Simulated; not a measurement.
# Br6TiCs2Cl, r2SCAN: a self-consistent calculation at fixed positions

Program: an electronic-structure code (development build), plane waves with its own PAW datasets. The cell is a crystal's, with a point defect. It was generated, and needn't be a real material.

## Input

Lengths are in Å, energies in eV and positions fractional. Keys for the starting density, mixing and convergence are left out.

```yaml
crystal:
  lattice:
    - [7.63397, -0.038616, -0.001497]
    - [-3.850428, 6.578805, 0.023595]
    - [-0.001213, 0.021388, 6.207808]
  atoms:
    - { symbol: Br, position: [0.168127, 0.823987, 0.24756] }
    - { symbol: Br, position: [0.173235, 0.331441, 0.239345] }
    - { symbol: Br, position: [0.661384, 0.848552, 0.255015] }
    - { symbol: Br, position: [0.811673, 0.151144, 0.750591] }
    - { symbol: Br, position: [0.335713, 0.184335, 0.750786] }
    - { symbol: Br, position: [0.844835, 0.695969, 0.750088] }
    - { symbol: Ti, position: [0.981594, 0.99329, 0.001564], spin: 1.0 }
    - { symbol: Cs, position: [0.671433, 0.339208, 0.249561] }
    - { symbol: Cs, position: [0.342424, 0.658495, 0.75402] }
    - { symbol: Cl, position: [0.092539, 0.915485, 0.550421] }
kpoints:
  mp_grid: { grid: [3, 3, 3], shift: [0.0, 0.5, 0.5] }
magnetization:
  spin_polarized: true
scf:
  occupations: { method: fermi_dirac }
hamiltonian:
  pseudopotentials: { kind: paw }
  xc: r2scan
total_charge: -1
basis:
  ecutwfc: 500
```

## Result

- Free energy: -31720.0448 eV per cell, -3172.0045 eV per atom (its zero depends on the PAW datasets)
- Energy extrapolated to zero smearing: -31720.0225 eV per cell
- Valence electrons: 80
- k-points at the start of the run: 14
- Spin: collinear
- Total spin moment of the cell: about 0.1 μB

Electrons near each atom are the smooth valence density's integral over a sphere (radii in Å: Br 1.40, Ti 1.40, Cs 1.40, Cl 1.28). The spheres may overlap, only waves up to 11 Å⁻¹ are summed, and the values aren't ionic charges. The spin moments are the program's own, from other spheres that don't overlap.

| Atom | Electrons | Spin moment, μB |
|---|---|---|
| Br 1 | 6.31 | -0.16 |
| Br 2 | 6.15 | -0.01 |
| Br 3 | 6.17 | 0.00 |
| Br 4 | 6.16 | 0.00 |
| Br 5 | 6.27 | -0.12 |
| Br 6 | 6.39 | -0.19 |
| Ti 7 | 10.72 | 1.31 |
| Cs 8 | 6.70 | -0.01 |
| Cs 9 | 6.70 | -0.01 |
| Cl 10 | 6.63 | -0.50 |

Long-wave Fourier components of the smooth valence density, as its integral over the cell times exp(-iG·r), in electrons:

| h k l | d, Å | Re | Im |
|---|---|---|---|
| 1 -1 0 | 6.627 | 13.0 | -3.13 |
| 1 0 0 | 6.569 | 13.4 | -1.82 |
| 0 1 0 | 6.559 | 15.3 | 3.55 |
| 0 0 1 | 6.208 | 5.35 | 1.72 |
| 1 -1 -1 | 4.539 | 6.76 | 2.85 |
| 0 1 1 | 4.524 | 2.92 | -0.50 |
| 1 -1 1 | 4.522 | 7.32 | 7.37 |
| 1 0 1 | 4.519 | 6.56 | 3.93 |
| 1 0 -1 | 4.505 | 3.93 | 2.33 |
| 0 1 -1 | 4.493 | 6.45 | -4.07 |
| 2 -1 0 | 3.817 | 8.32 | -5.24 |
| 1 -2 0 | 3.811 | 8.64 | -3.07 |
| 1 1 0 | 3.778 | 13.4 | 3.90 |
| 2 -2 0 | 3.314 | -7.55 | -2.33 |

This state isn't known to be the ground state.
